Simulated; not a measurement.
# Se4CrNb2, HSE06: a self-consistent calculation at fixed positions

Program: an electronic-structure code (development build), plane waves with its own PAW datasets. The cell matches entry 1527788 of the Crystallography Open Database, at 0.981 times its volume per atom.

## Input

Lengths are in Å, energies in eV and positions fractional. Keys for the starting density, mixing and convergence are left out.

```yaml
crystal:
  lattice:
    - [0.0, 3.458286, 0.0]
    - [3.948298, -1.729143, 5.458886]
    - [3.020929, 0.0, -5.458886]
  atoms:
    - { symbol: Se, position: [0.6353, 0.2706, 0.9746] }
    - { symbol: Se, position: [0.3647, 0.7294, 0.0254] }
    - { symbol: Cr, position: [0.0, 0.0, 0.0] }
    - { symbol: Se, position: [0.899, 0.798, 0.554] }
    - { symbol: Se, position: [0.101, 0.202, 0.446] }
    - { symbol: Nb, position: [0.2575, 0.515, 0.32] }
    - { symbol: Nb, position: [0.7425, 0.485, 0.68] }
kpoints:
  mp_grid: { grid: [3, 2, 2], shift: [0, 0, 0] }
magnetization:
  spin_polarized: false
scf:
  occupations: { method: fermi_dirac }
hamiltonian:
  pseudopotentials: { kind: paw }
  xc: hse06
basis:
  ecutwfc: 420
```

## Result

The hybrid ran on the mesh above. Its free energy and density were then corrected to a 5×3×3 mesh, by adding the change that a PBE run showed between the two meshes.

- Free energy: -34371.9769 eV per cell, -4910.2824 eV per atom (its zero depends on the PAW datasets)
- Valence electrons: 104
- k-points at the start of the run: 8
- Spin: not polarised

Electrons near each atom are the smooth valence density's integral over a sphere (radii in Å: Se 1.40, Cr 1.40, Nb 1.40). The spheres may overlap, only waves up to 11 Å⁻¹ are summed, and the values aren't ionic charges.

| Atom | Electrons |
|---|---|
| Se 1 | 15.22 |
| Se 2 | 15.22 |
| Cr 3 | 13.38 |
| Se 4 | 15.34 |
| Se 5 | 15.34 |
| Nb 6 | 11.47 |
| Nb 7 | 11.47 |

Long-wave Fourier components of the smooth valence density, as its integral over the cell times exp(-iG·r), in electrons:

| h k l | d, Å | Re | Im |
|---|---|---|---|
| 0 1 0 | 6.098 | -4.25 | 0.00 |
| 0 0 1 | 5.647 | 4.47 | 0.00 |
| 0 1 -1 | 5.459 | 12.4 | 0.00 |
| 0 1 1 | 3.472 | 4.80 | 0.00 |
| 0 2 -1 | 3.342 | 7.35 | 0.00 |
| 1 0 0 | 3.327 | 12.6 | 0.00 |
| 1 -1 0 | 3.327 | 12.6 | 0.00 |
| 0 1 -2 | 3.117 | 1.43 | 0.00 |
| 0 2 0 | 3.049 | -16.5 | 0.00 |
| 1 0 -1 | 3.024 | -1.96 | 0.00 |
| 1 -1 1 | 3.024 | -1.96 | 0.00 |
| 0 0 2 | 2.824 | 37.1 | 0.00 |
| 1 0 1 | 2.731 | -37.1 | 0.00 |
| 1 -1 -1 | 2.731 | -37.1 | 0.00 |

This state isn't known to be the ground state.
